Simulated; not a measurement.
# SeCs2C6, r2SCAN: a self-consistent calculation at fixed positions

Program: an electronic-structure code (development build), plane waves with its own PAW datasets. The cell is a slab in vacuum. It was generated, and needn't be a real material.

## Input

Lengths are in Å, energies in eV and positions fractional. Keys for the starting density, mixing and convergence are left out.

```yaml
crystal:
  lattice:
    - [6.118657, 0.0, 0.0]
    - [3.051268, -5.125074, 0.0]
    - [0.0, 0.0, 19.53694196]
  atoms:
    - { symbol: Se, position: [0.174775, 0.159761, 0.50073855] }
    - { symbol: Cs, position: [0.526501, 0.496682, 0.56492679] }
    - { symbol: Cs, position: [0.836744, 0.831923, 0.43507321] }
    - { symbol: C, position: [0.494109, 0.00696, 0.56284963] }
    - { symbol: C, position: [0.031016, 0.476355, 0.55643652] }
    - { symbol: C, position: [0.859023, 0.316246, 0.44481743] }
    - { symbol: C, position: [0.3481, 0.859086, 0.43854314] }
    - { symbol: C, position: [0.331476, 0.312445, 0.44195209] }
    - { symbol: C, position: [0.049815, 0.988729, 0.55811862] }
kpoints:
  mp_grid: { grid: [4, 4, 1], shift: [0.0, 0.5, 0.0] }
magnetization:
  spin_polarized: false
scf:
  occupations: { method: fermi_dirac }
  lower_state_search: "off"
hamiltonian:
  pseudopotentials: { kind: paw }
  xc: r2scan
efield:
  axis: 3
  dipole_correction: true
  amplitude: 0.254
basis:
  ecutwfc: 500
```

## Result

- Free energy: -18327.2692 eV per cell, -2036.3632 eV per atom (its zero depends on the PAW datasets)
- Energy extrapolated to zero smearing: -18327.0598 eV per cell
- Valence electrons: 58
- k-points at the start of the run: 8
- Spin: not polarised

Electrons near each atom are the smooth valence density's integral over a sphere (radii in Å: Se 1.40, Cs 1.40, C 1.06). The spheres may overlap, only waves up to 11 Å⁻¹ are summed, and the values aren't ionic charges.

| Atom | Electrons |
|---|---|
| Se 1 | 16.29 |
| Cs 2 | 6.75 |
| Cs 3 | 6.75 |
| C 4 | 3.18 |
| C 5 | 3.26 |
| C 6 | 3.27 |
| C 7 | 3.26 |
| C 8 | 3.24 |
| C 9 | 3.31 |

Long-wave Fourier components of the smooth valence density, as its integral over the cell times exp(-iG·r), in electrons:

| h k l | d, Å | Re | Im |
|---|---|---|---|
| 0 0 1 | 19.537 | -53.9 | 0.08 |
| 0 0 2 | 9.768 | 43.1 | -0.16 |
| 0 0 3 | 6.512 | -28.6 | 0.22 |
| 1 0 0 | 5.257 | 5.05 | -10.8 |
| 1 1 0 | 5.250 | -6.92 | -11.5 |
| 0 1 0 | 5.125 | 7.08 | -10.3 |
| 1 0 1 | 5.077 | -4.13 | 9.05 |
| 1 0 -1 | 5.077 | -6.32 | 12.7 |
| 1 1 1 | 5.070 | 8.18 | 13.5 |
| 1 1 -1 | 5.070 | 5.60 | 9.56 |
| 0 1 1 | 4.957 | -5.96 | 8.51 |
| 0 1 -1 | 4.957 | -8.07 | 12.3 |
| 0 0 4 | 4.884 | 14.4 | -0.25 |
| 1 0 2 | 4.630 | 3.78 | -8.07 |

This state isn't known to be the ground state.
